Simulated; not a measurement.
# CuMgO3, PBE0: a self-consistent calculation at fixed positions

Program: an electronic-structure code (development build), plane waves with its own PAW datasets. The cell is a known structure type with other elements put in, then strained and with its atoms displaced. It was generated, and needn't be a real material.

## Input

Lengths are in Å, energies in eV and positions fractional. Keys for the starting density, mixing and convergence are left out.

```yaml
crystal:
  lattice:
    - [3.628943, 0.116262, 0.032213]
    - [0.116262, 3.39767, 0.041215]
    - [0.033509, 0.042872, 3.718789]
  atoms:
    - { symbol: Cu, position: [0.998188, 0.000993, 0.00066], spin: 1.0 }
    - { symbol: Mg, position: [0.503564, 0.495366, 0.503708] }
    - { symbol: O, position: [0.00672, 0.000496, 0.50628] }
    - { symbol: O, position: [0.508211, 0.005738, 0.002577] }
    - { symbol: O, position: [0.999513, 0.502692, 0.999503] }
kpoints:
  mp_grid: { grid: [5, 5, 5], shift: [0, 0, 0] }
magnetization:
  spin_polarized: true
scf:
  occupations: { method: fermi_dirac }
hamiltonian:
  pseudopotentials: { kind: paw }
  xc: pbe0
basis:
  ecutwfc: 420
```

## Result

- Free energy: -10245.0331 eV per cell, -2049.0066 eV per atom (its zero depends on the PAW datasets)
- Energy extrapolated to zero smearing: -10245.0311 eV per cell
- Valence electrons: 47
- k-points at the start of the run: 63
- Spin: collinear, with every site's spin moment under 0.01 μB

Electrons near each atom are the smooth valence density's integral over a sphere (radii in Å: Cu 1.40, Mg 1.40, O 0.95). The spheres may overlap, only waves up to 11 Å⁻¹ are summed, and the values aren't ionic charges.

| Atom | Electrons |
|---|---|
| Cu 1 | 21.35 |
| Mg 2 | 8.70 |
| O 3 | 5.69 |
| O 4 | 5.73 |
| O 5 | 5.88 |

Long-wave Fourier components of the smooth valence density, as its integral over the cell times exp(-iG·r), in electrons:

| h k l | d, Å | Re | Im |
|---|---|---|---|
| 0 0 1 | 3.718 | 12.9 | 0.25 |
| 1 0 0 | 3.623 | 12.8 | 0.41 |
| 0 1 0 | 3.392 | 12.4 | -0.42 |
| 1 0 1 | 2.616 | 15.9 | 0.43 |
| 1 0 -1 | 2.573 | 15.8 | 0.37 |
| 1 1 0 | 2.561 | 15.7 | 0.35 |
| 0 1 1 | 2.534 | 15.6 | -0.08 |
| 0 1 -1 | 2.478 | 15.5 | 0.18 |
| 1 -1 0 | 2.398 | 15.2 | -0.27 |
| 1 1 1 | 2.138 | -4.00 | 0.77 |
| 1 1 -1 | 2.081 | -3.82 | 0.23 |
| 1 -1 -1 | 2.020 | -3.61 | 0.36 |
| 1 -1 1 | 2.011 | -3.55 | 0.85 |
| 0 0 2 | 1.859 | 24.2 | -0.63 |

This state isn't known to be the ground state.
